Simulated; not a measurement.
# Se, r2SCAN: a self-consistent calculation at fixed positions

Program: an electronic-structure code (development build), plane waves with its own PAW datasets. The system is an isolated atom, molecule or cluster in a periodic box.

## Input

Lengths are in Å, energies in eV and positions fractional. Keys for the starting density, mixing and convergence are left out.

```yaml
crystal:
  lattice:
    - [9.424325, 0.0, 0.0]
    - [0.0, 10.852126, 0.0]
    - [0.0, 0.0, 10.588889]
  atoms:
    - { symbol: Se, position: [0.417571, 0.083634, 0.473836] }
kpoints:
  mp_grid: { grid: [1, 1, 1], shift: [0.0, 0.0, 0.0] }
magnetization:
  spin_polarized: false
scf:
  occupations: { method: fermi_dirac }
  lower_state_search: "off"
hamiltonian:
  pseudopotentials: { kind: paw }
  xc: r2scan
basis:
  ecutwfc: 500
```

## Result

- Free energy: -5474.6285 eV per cell, -5474.6285 eV per atom (its zero depends on the PAW datasets)
- Energy extrapolated to zero smearing: -5474.4376 eV per cell
- Valence electrons: 16
- k-points at the start of the run: 1
- Spin: not polarised

Electrons near each atom are the smooth valence density's integral over a sphere (radii in Å: Se 1.40). The spheres may overlap, only waves up to 11 Å⁻¹ are summed, and the values aren't ionic charges.

| Atom | Electrons |
|---|---|
| Se 1 | 14.46 |

Long-wave Fourier components of the smooth valence density, as its integral over the cell times exp(-iG·r), in electrons:

| h k l | d, Å | Re | Im |
|---|---|---|---|
| 0 1 0 | 10.852 | 13.3 | -7.73 |
| 0 0 1 | 10.589 | -15.2 | -2.52 |
| 1 0 0 | 9.424 | -13.2 | -7.54 |
| 0 1 1 | 7.579 | -13.9 | 5.25 |
| 0 1 -1 | 7.579 | -11.5 | 9.45 |
| 1 1 0 | 7.116 | -14.7 | 0.11 |
| 1 -1 0 | 7.116 | -7.40 | -12.7 |
| 1 0 1 | 7.040 | 11.4 | 9.25 |
| 1 0 -1 | 7.040 | 13.8 | 5.08 |
| 1 1 1 | 5.906 | 14.0 | 2.22 |
| 1 1 -1 | 5.906 | 14.0 | -2.43 |
| 1 -1 1 | 5.906 | 5.04 | 13.3 |
| 1 -1 -1 | 5.906 | 9.05 | 10.9 |
| 0 2 0 | 5.426 | 6.91 | -12.1 |

This state isn't known to be the ground state.
